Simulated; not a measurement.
# C3B4Nd2, PBE: a self-consistent calculation at fixed positions

Program: an electronic-structure code (development build), plane waves with its own PAW datasets. The cell is a crystal's, with a point defect. It was generated, and needn't be a real material.

## Input

Lengths are in Å, energies in eV and positions fractional. Keys for the starting density, mixing and convergence are left out.

```yaml
crystal:
  lattice:
    - [5.388148, 0.02994, 0.105222]
    - [0.02994, 5.516317, 0.145075]
    - [0.07363, 0.101518, 3.93775]
  atoms:
    - { symbol: C, position: [0.163193, 0.665966, 0.498232] }
    - { symbol: C, position: [0.836201, 0.336494, 0.492749] }
    - { symbol: C, position: [0.650152, 0.843119, 0.50005] }
    - { symbol: B, position: [0.374842, 0.854346, 0.496952] }
    - { symbol: B, position: [0.13235, 0.368856, 0.484178] }
    - { symbol: B, position: [0.637698, 0.14314, 0.498051] }
    - { symbol: B, position: [0.858539, 0.646504, 0.50436] }
    - { symbol: Nd, position: [0.992875, 0.000406, 0.99981] }
    - { symbol: Nd, position: [0.501232, 0.495671, 0.000672] }
kpoints:
  mp_grid: { grid: [4, 3, 5], shift: [0.0, 0.5, 0.5] }
magnetization:
  spin_polarized: false
scf:
  occupations: { method: fermi_dirac }
  lower_state_search: "off"
hamiltonian:
  pseudopotentials: { kind: paw }
  xc: pbe
basis:
  ecutwfc: 420
```

## Result

- Free energy: -16036.0788 eV per cell, -1781.7865 eV per atom (its zero depends on the PAW datasets)
- Energy extrapolated to zero smearing: -16035.5364 eV per cell
- Valence electrons: 52
- k-points at the start of the run: 31
- Spin: not polarised

Electrons near each atom are the smooth valence density's integral over a sphere (radii in Å: C 1.06, B 1.15, Nd 1.40). The spheres may overlap, only waves up to 11 Å⁻¹ are summed, and the values aren't ionic charges.

| Atom | Electrons |
|---|---|
| C 1 | 4.13 |
| C 2 | 4.15 |
| C 3 | 4.28 |
| B 4 | 3.45 |
| B 5 | 3.08 |
| B 6 | 3.25 |
| B 7 | 3.50 |
| Nd 8 | 11.55 |
| Nd 9 | 11.57 |

Long-wave Fourier components of the smooth valence density, as its integral over the cell times exp(-iG·r), in electrons:

| h k l | d, Å | Re | Im |
|---|---|---|---|
| 0 1 0 | 5.511 | -1.75 | 2.69 |
| 1 0 0 | 5.385 | 1.39 | 3.51 |
| 0 0 1 | 3.932 | 0.96 | -0.41 |
| 1 1 0 | 3.870 | 13.8 | 0.47 |
| 1 -1 0 | 3.833 | 9.14 | 3.06 |
| 0 1 1 | 3.282 | 1.02 | -2.38 |
| 1 0 1 | 3.234 | -1.12 | -1.94 |
| 0 1 -1 | 3.125 | 1.42 | -2.57 |
| 1 0 -1 | 3.120 | -0.90 | -1.71 |
| 1 1 1 | 2.850 | 14.4 | 0.47 |
| 1 -1 -1 | 2.757 | 17.0 | -2.16 |
| 0 2 0 | 2.755 | 7.51 | 2.35 |
| 1 -1 1 | 2.732 | 17.1 | -1.89 |
| 2 0 0 | 2.692 | 7.96 | -1.58 |

This state isn't known to be the ground state.
